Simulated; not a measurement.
# PbPrPt, PBEsol: a self-consistent calculation at fixed positions

Program: an electronic-structure code (development build), plane waves with its own PAW datasets. The cell is a known structure type with other elements put in, at an estimated volume. It was generated, and needn't be a real material.

## Input

Lengths are in Å, energies in eV and positions fractional. Keys for the starting density, mixing and convergence are left out.

```yaml
crystal:
  lattice:
    - [0.0, 3.490939, 3.490939]
    - [3.490939, 0.0, 3.490939]
    - [3.490939, 3.490939, 0.0]
  atoms:
    - { symbol: Pb, position: [0.5, 0.5, 0.5] }
    - { symbol: Pr, position: [0.0, 0.0, 0.0] }
    - { symbol: Pt, position: [0.25, 0.25, 0.25] }
kpoints:
  mp_grid: { grid: [5, 5, 5], shift: [0.0, 0.0, 0.0] }
magnetization:
  spin_polarized: false
scf:
  occupations: { method: fermi_dirac, width: 0.0159 }
  lower_state_search: "off"
hamiltonian:
  pseudopotentials: { kind: paw }
  xc: pbesol
basis:
  ecutwfc: 420
```

## Result

- Free energy: -30981.6319 eV per cell, -10327.2106 eV per atom (its zero depends on the PAW datasets)
- Energy extrapolated to zero smearing: -30981.6243 eV per cell
- Valence electrons: 45
- k-points at the start of the run: 10
- Spin: not polarised

Electrons near each atom are the smooth valence density's integral over a sphere (radii in Å: Pb 1.40, Pr 1.40, Pt 1.40). The spheres may overlap, only waves up to 11 Å⁻¹ are summed, and the values aren't ionic charges.

| Atom | Electrons |
|---|---|
| Pb 1 | 12.05 |
| Pr 2 | 10.38 |
| Pt 3 | 16.92 |

Long-wave Fourier components of the smooth valence density, as the integral over the cell of the density times exp(-iG·r), in electrons:

| h k l | d, Å | Re | Im |
|---|---|---|---|
| 0 0 1 | 4.031 | -1.83 | -13.5 |
| 0 1 0 | 4.031 | -1.83 | -13.5 |
| 1 0 0 | 4.031 | -1.83 | -13.5 |
| 1 1 1 | 4.031 | -1.83 | 13.5 |
| 0 1 1 | 3.491 | 3.03 | 0.00 |
| 1 0 1 | 3.491 | 3.03 | 0.00 |
| 1 1 0 | 3.491 | 3.03 | 0.00 |
| 0 1 -1 | 2.469 | 18.6 | 0.00 |
| 1 0 -1 | 2.469 | 18.6 | 0.00 |
| 1 1 2 | 2.469 | 18.6 | 0.00 |
| 1 2 1 | 2.469 | 18.6 | 0.00 |
| 1 -1 0 | 2.469 | 18.6 | 0.00 |
| 2 1 1 | 2.469 | 18.6 | 0.00 |
| 0 1 2 | 2.105 | -1.83 | 6.82 |

This state isn't known to be the ground state. Spin polarisation was switched off, and a magnetic state may lie much lower.
